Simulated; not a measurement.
# CsO2Cu3, r2SCAN: a self-consistent calculation at fixed positions

Program: an electronic-structure code (development build), plane waves with its own PAW datasets. The cell matches entry 1534985 of the Crystallography Open Database, at 1.033 times its volume per atom.

## Input

Lengths are in Å, energies in eV and positions fractional. Keys for the starting density, mixing and convergence are left out.

```yaml
crystal:
  lattice:
    - [5.30723045, 0.0, 0.0]
    - [-2.65361523, 4.59619299, 0.0]
    - [0.0, 0.0, 5.50132345]
  atoms:
    - { symbol: Cs, position: [0.0, 0.0, 0.5] }
    - { symbol: O, position: [0.3333, 0.6667, 0.19] }
    - { symbol: O, position: [0.6667, 0.3333, 0.81] }
    - { symbol: Cu, position: [0.5, 0.5, 0.0] }
    - { symbol: Cu, position: [0.5, 0.0, 0.0] }
    - { symbol: Cu, position: [0.0, 0.5, 0.0] }
kpoints:
  mp_grid: { grid: [4, 4, 3], shift: [0.0, 0.0, 0.0] }
magnetization:
  spin_polarized: true
scf:
  occupations: { method: fermi_dirac }
hamiltonian:
  pseudopotentials: { kind: paw }
  xc: r2scan
basis:
  ecutwfc: 500
```

## Result

- Free energy: -26716.4285 eV per cell, -4452.7381 eV per atom (its zero depends on the PAW datasets)
- Energy extrapolated to zero smearing: -26716.4285 eV per cell
- Valence electrons: 78
- k-points at the start of the run: 17
- Spin: collinear, with every site's spin moment under 0.01 μB

Electrons near each atom are the smooth valence density's integral over a sphere (radii in Å: Cs 1.40, O 0.95, Cu 1.40). The spheres may overlap, only waves up to 11 Å⁻¹ are summed, and the values aren't ionic charges.

| Atom | Electrons |
|---|---|
| Cs 1 | 6.69 |
| O 2 | 5.68 |
| O 3 | 5.68 |
| Cu 4 | 19.09 |
| Cu 5 | 19.09 |
| Cu 6 | 19.09 |

Long-wave Fourier components of the smooth valence density, as its integral over the cell times exp(-iG·r), in electrons:

| h k l | d, Å | Re | Im |
|---|---|---|---|
| 0 0 1 | 5.501 | 49.9 | 0.00 |
| 1 -1 0 | 4.596 | -16.8 | 0.00 |
| 1 0 0 | 4.596 | -16.7 | 0.00 |
| 0 1 0 | 4.596 | -16.7 | 0.00 |
| 1 -1 1 | 3.527 | -13.3 | 0.00 |
| 1 -1 -1 | 3.527 | -29.1 | 0.00 |
| 0 1 1 | 3.527 | -13.3 | 0.00 |
| 0 1 -1 | 3.527 | -29.1 | 0.00 |
| 1 0 1 | 3.527 | -29.1 | 0.00 |
| 1 0 -1 | 3.527 | -13.3 | 0.00 |
| 0 0 2 | 2.751 | 38.2 | 0.00 |
| 2 -1 0 | 2.654 | -3.36 | 0.00 |
| 1 -2 0 | 2.654 | -3.36 | 0.00 |
| 1 1 0 | 2.654 | -3.36 | 0.00 |

This state isn't known to be the ground state.
